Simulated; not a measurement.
# Ho3H6, a composed functional: a self-consistent calculation at fixed positions

Program: an electronic-structure code (development build), plane waves with its own PAW datasets. The cell is a slab in vacuum. It was generated, and needn't be a real material.

## Input

Lengths are in Å, energies in eV and positions fractional. Keys for the starting density, mixing and convergence are left out.

```yaml
crystal:
  lattice:
    - [3.578914, 0.0, 0.0]
    - [-1.773888, -3.117562, 0.0]
    - [0.0, 0.0, 21.692775]
  atoms:
    - { symbol: Ho, position: [0.019598, 0.942978, 0.021342], spin: 4.0 }
    - { symbol: Ho, position: [0.384278, 0.625986, 0.154841], spin: -4.0 }
    - { symbol: Ho, position: [0.758895, 0.320983, 0.281202], spin: 4.0 }
    - { symbol: H, position: [0.40739, 0.647671, 0.05335] }
    - { symbol: H, position: [0.702041, 0.317794, 0.184268] }
    - { symbol: H, position: [0.041668, 0.968762, 0.318251] }
    - { symbol: H, position: [0.056745, 0.984625, 0.119755] }
    - { symbol: H, position: [0.38805, 0.644971, 0.256663] }
    - { symbol: H, position: [0.737712, 0.311223, 0.389437] }
kpoints:
  mp_grid: { grid: [6, 6, 1], shift: [0.0, 0.0, 0.0] }
magnetization:
  spin_polarized: true
scf:
  occupations: { method: fermi_dirac }
hamiltonian:
  pseudopotentials: { kind: paw }
  xc:
    exchange: { pbe: { weight: 1.0, kappa: 0.862, mu: 0.1668 } }
    correlation: pbesol
basis:
  ecutwfc: 420
```

## Result

- Free energy: -33894.6624 eV per cell, -3766.0736 eV per atom (its zero depends on the PAW datasets)
- Energy extrapolated to zero smearing: -33894.4981 eV per cell
- Valence electrons: 69
- k-points at the start of the run: 20
- Spin: collinear
- Total spin moment of the cell: about 3.3 μB

Electrons near each atom are the smooth valence density's integral over a sphere (radii in Å: Ho 1.40, H 0.66). The spheres may overlap, only waves up to 11 Å⁻¹ are summed, and the values aren't ionic charges. The spin moments are the program's own, from other spheres that don't overlap.

| Atom | Electrons | Spin moment, μB |
|---|---|---|
| Ho 1 | 18.95 | 3.40 |
| Ho 2 | 19.01 | -3.56 |
| Ho 3 | 18.96 | 3.62 |
| H 4 | 0.71 | 0.00 |
| H 5 | 0.73 | 0.00 |
| H 6 | 0.67 | -0.01 |
| H 7 | 0.71 | 0.00 |
| H 8 | 0.73 | 0.00 |
| H 9 | 0.50 | -0.43 |

Long-wave Fourier components of the smooth valence density, as the integral over the cell of the density times exp(-iG·r), in electrons:

| h k l | d, Å | Re | Im |
|---|---|---|---|
| 0 0 1 | 21.693 | 29.0 | -44.8 |
| 0 0 2 | 10.846 | -7.80 | -16.9 |
| 0 0 3 | 7.231 | 9.91 | 3.21 |
| 0 0 4 | 5.423 | 14.0 | -10.4 |
| 0 0 5 | 4.339 | 1.57 | -3.39 |
| 0 0 6 | 3.615 | 17.8 | 8.96 |
| 0 1 0 | 3.118 | -2.67 | 2.36 |
| 1 0 0 | 3.111 | 4.15 | 2.90 |
| 0 0 7 | 3.099 | 33.5 | -15.4 |
| 1 -1 0 | 3.097 | 0.46 | 2.16 |
| 0 1 1 | 3.086 | 4.88 | 25.3 |
| 0 1 -1 | 3.086 | 11.8 | 1.53 |
| 1 0 1 | 3.079 | 12.9 | -4.43 |
| 1 0 -1 | 3.079 | 1.39 | -15.9 |

This state isn't known to be the ground state. An open f shell has many self-consistent states, and a run often ends in a higher one.
